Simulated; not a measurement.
# KTmS2, PBE: a self-consistent calculation at fixed positions

Program: an electronic-structure code (development build), plane waves with its own PAW datasets. The cell is a known structure type with other elements put in, then strained and with its atoms displaced. It was generated, and needn't be a real material.

## Input

Lengths are in Å, energies in eV and positions fractional. Keys for the starting density, mixing and convergence are left out.

```yaml
crystal:
  lattice:
    - [3.981312, 0.000692, -0.000168]
    - [-1.990057, 3.447236, 0.003584]
    - [-1.990761, 1.156199, 7.249239]
  atoms:
    - { symbol: K, position: [0.995278, 0.981231, 0.979557] }
    - { symbol: Tm, position: [0.475051, 0.483841, 0.51939] }
    - { symbol: S, position: [0.231798, 0.738317, 0.709375] }
    - { symbol: S, position: [0.780726, 0.180012, 0.295252] }
kpoints:
  mp_grid: { grid: [5, 5, 3], shift: [0.5, 0.5, 0.5] }
magnetization:
  spin_polarized: false
scf:
  occupations: { method: fermi_dirac }
  lower_state_search: "off"
hamiltonian:
  pseudopotentials: { kind: paw }
  xc: pbe
basis:
  ecutwfc: 420
```

## Result

- Free energy: -16259.6060 eV per cell, -4064.9015 eV per atom (its zero depends on the PAW datasets)
- Energy extrapolated to zero smearing: -16259.3929 eV per cell
- Valence electrons: 44
- k-points at the start of the run: 38
- Spin: not polarised

Electrons near each atom are the smooth valence density's integral over a sphere (radii in Å: K 1.40, Tm 1.40, S 1.32). The spheres may overlap, only waves up to 11 Å⁻¹ are summed, and the values aren't ionic charges.

| Atom | Electrons |
|---|---|
| K 1 | 7.87 |
| Tm 2 | 20.85 |
| S 3 | 5.45 |
| S 4 | 5.30 |

Long-wave Fourier components of the smooth valence density, as its integral over the cell times exp(-iG·r), in electrons:

| h k l | d, Å | Re | Im |
|---|---|---|---|
| 0 0 1 | 7.248 | -16.0 | 3.59 |
| 0 0 2 | 3.624 | 16.4 | -2.52 |
| 1 0 0 | 3.406 | -9.93 | -2.54 |
| 1 -1 -1 | 3.405 | -11.4 | -4.03 |
| 0 1 0 | 3.404 | -9.94 | -0.69 |
| 0 1 1 | 3.288 | 15.8 | -0.50 |
| 1 0 -1 | 3.286 | 15.1 | 4.17 |
| 1 -1 0 | 3.285 | 16.3 | 2.16 |
| 1 0 1 | 2.913 | 24.9 | 1.06 |
| 1 -1 -2 | 2.913 | 24.2 | 1.56 |
| 0 1 -1 | 2.909 | 24.4 | 4.59 |
| 0 1 2 | 2.704 | -8.85 | 4.10 |
| 1 0 -2 | 2.701 | -7.48 | -6.79 |
| 1 -1 1 | 2.700 | -7.81 | 0.35 |

This state isn't known to be the ground state.
